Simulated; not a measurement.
# PdAs, a composed functional: a self-consistent calculation at fixed positions

Program: an electronic-structure code (development build), plane waves with its own PAW datasets. The system is an isolated atom, molecule or cluster in a periodic box.

## Input

Lengths are in Å, energies in eV and positions fractional. Keys for the starting density, mixing and convergence are left out.

```yaml
crystal:
  lattice:
    - [10.3372, 0.0, 0.0]
    - [0.0, 13.021541, 0.0]
    - [0.0, 0.0, 10.572895]
  atoms:
    - { symbol: Pd, position: [0.255773, 0.909995, 0.682427] }
    - { symbol: As, position: [0.448383, 0.111676, 0.573456] }
kpoints:
  mp_grid: { grid: [1, 1, 1], shift: [0.0, 0.0, 0.0] }
magnetization:
  spin_polarized: false
scf:
  occupations: { method: fermi_dirac, width: 0.0759 }
  lower_state_search: "off"
hamiltonian:
  pseudopotentials: { kind: paw }
  xc: { exchange: pbe, correlation: none }
basis:
  ecutwfc: 420
```

## Result

- Free energy: -11713.8653 eV per cell, -5856.9326 eV per atom (its zero depends on the PAW datasets)
- Energy extrapolated to zero smearing: -11713.7032 eV per cell
- Valence electrons: 33
- k-points at the start of the run: 1
- Spin: not polarised

Electrons near each atom are the smooth valence density's integral over a sphere (radii in Å: Pd 1.40, As 1.40). The spheres may overlap, only waves up to 11 Å⁻¹ are summed, and the values aren't ionic charges.

| Atom | Electrons |
|---|---|
| Pd 1 | 16.78 |
| As 2 | 13.38 |

Long-wave Fourier components of the smooth valence density, as its integral over the cell times exp(-iG·r), in electrons:

| h k l | d, Å | Re | Im |
|---|---|---|---|
| 0 1 0 | 13.021 | 25.9 | -0.10 |
| 0 0 1 | 10.573 | -20.0 | 22.1 |
| 1 0 0 | 10.337 | -14.3 | -21.8 |
| 0 1 1 | 8.208 | -19.6 | 22.1 |
| 0 1 -1 | 8.208 | -11.3 | -13.3 |
| 1 1 0 | 8.096 | -4.59 | -9.42 |
| 1 -1 0 | 8.096 | -16.7 | -25.8 |
| 1 0 1 | 7.391 | 29.0 | 4.37 |
| 1 0 -1 | 7.391 | -5.08 | 17.2 |
| 0 2 0 | 6.511 | 9.23 | 1.37 |
| 1 1 1 | 6.428 | 18.4 | 3.16 |
| 1 1 -1 | 6.428 | -2.73 | -0.43 |
| 1 -1 1 | 6.428 | 27.3 | 4.36 |
| 1 -1 -1 | 6.428 | -7.23 | 27.2 |

This state isn't known to be the ground state.
